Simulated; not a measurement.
# Cl2Si6P4, a composed functional: a self-consistent calculation at fixed positions

Program: an electronic-structure code (development build), plane waves with its own PAW datasets. The cell is a known structure type with other elements put in, at an estimated volume, with no exact symmetry. It was generated, and needn't be a real material.

## Input

Lengths are in Å, energies in eV and positions fractional. Keys for the starting density, mixing and convergence are left out.

```yaml
crystal:
  lattice:
    - [3.82510087, -0.00815408, 0.01632894]
    - [-1.91961216, 3.34057659, -0.01985239]
    - [0.06458754, -0.05338693, 15.25448891]
  atoms:
    - { symbol: Cl, position: [0.984893, 0.009061, 0.502333] }
    - { symbol: Cl, position: [0.037416, 0.032796, 0.007199] }
    - { symbol: Si, position: [0.631597, 0.842425, 0.249707] }
    - { symbol: Si, position: [0.797004, 0.637627, 0.751098] }
    - { symbol: Si, position: [0.140817, 0.828369, 0.248721] }
    - { symbol: Si, position: [0.316255, 0.191471, 0.748873] }
    - { symbol: Si, position: [0.141944, 0.276155, 0.251132] }
    - { symbol: Si, position: [0.815496, 0.128362, 0.750066] }
    - { symbol: P, position: [0.659236, 0.352368, 0.370501] }
    - { symbol: P, position: [0.393397, 0.72224, 0.863281] }
    - { symbol: P, position: [0.722335, 0.378356, 0.142417] }
    - { symbol: P, position: [0.3649, 0.671575, 0.634524] }
kpoints:
  mp_grid: { grid: [5, 5, 2], shift: [0.0, 0.5, 0.5] }
magnetization:
  spin_polarized: false
scf:
  occupations: { method: fermi_dirac }
  lower_state_search: "off"
hamiltonian:
  pseudopotentials: { kind: paw }
  xc: { exchange: rpw86, correlation: pbe }
basis:
  ecutwfc: 420
```

## Result

- Free energy: -9122.0737 eV per cell, -760.1728 eV per atom (its zero depends on the PAW datasets)
- Energy extrapolated to zero smearing: -9122.0156 eV per cell
- Valence electrons: 58
- k-points at the start of the run: 25
- Spin: not polarised

Electrons near each atom are the smooth valence density's integral over a sphere (radii in Å: Cl 1.28, Si 1.40, P 1.39). The spheres may overlap, only waves up to 11 Å⁻¹ are summed, and the values aren't ionic charges.

| Atom | Electrons |
|---|---|
| Cl 1 | 6.11 |
| Cl 2 | 6.10 |
| Si 3 | 5.40 |
| Si 4 | 5.44 |
| Si 5 | 5.54 |
| Si 6 | 5.43 |
| Si 7 | 5.42 |
| Si 8 | 5.49 |
| P 9 | 4.22 |
| P 10 | 4.38 |
| P 11 | 4.47 |
| P 12 | 4.34 |

Long-wave Fourier components of the smooth valence density, as its integral over the cell times exp(-iG·r), in electrons:

| h k l | d, Å | Re | Im |
|---|---|---|---|
| 0 0 1 | 15.254 | -0.32 | -0.22 |
| 0 0 2 | 7.627 | -9.34 | -0.70 |
| 0 0 3 | 5.085 | -0.54 | -0.46 |
| 0 0 4 | 3.813 | 11.1 | -0.45 |
| 0 1 0 | 3.336 | 5.73 | -0.54 |
| 1 -1 0 | 3.325 | 6.44 | 0.86 |
| 1 0 0 | 3.312 | 4.62 | 0.62 |
| 0 1 -1 | 3.264 | 3.14 | -0.37 |
| 1 -1 1 | 3.256 | -3.94 | -0.04 |
| 0 1 1 | 3.255 | -2.67 | -0.03 |
| 1 -1 -1 | 3.241 | 3.24 | -1.09 |
| 1 0 1 | 3.240 | 2.60 | -2.69 |
| 1 0 -1 | 3.234 | -2.04 | 0.74 |
| 0 1 -2 | 3.065 | 6.04 | -1.10 |

This state isn't known to be the ground state.
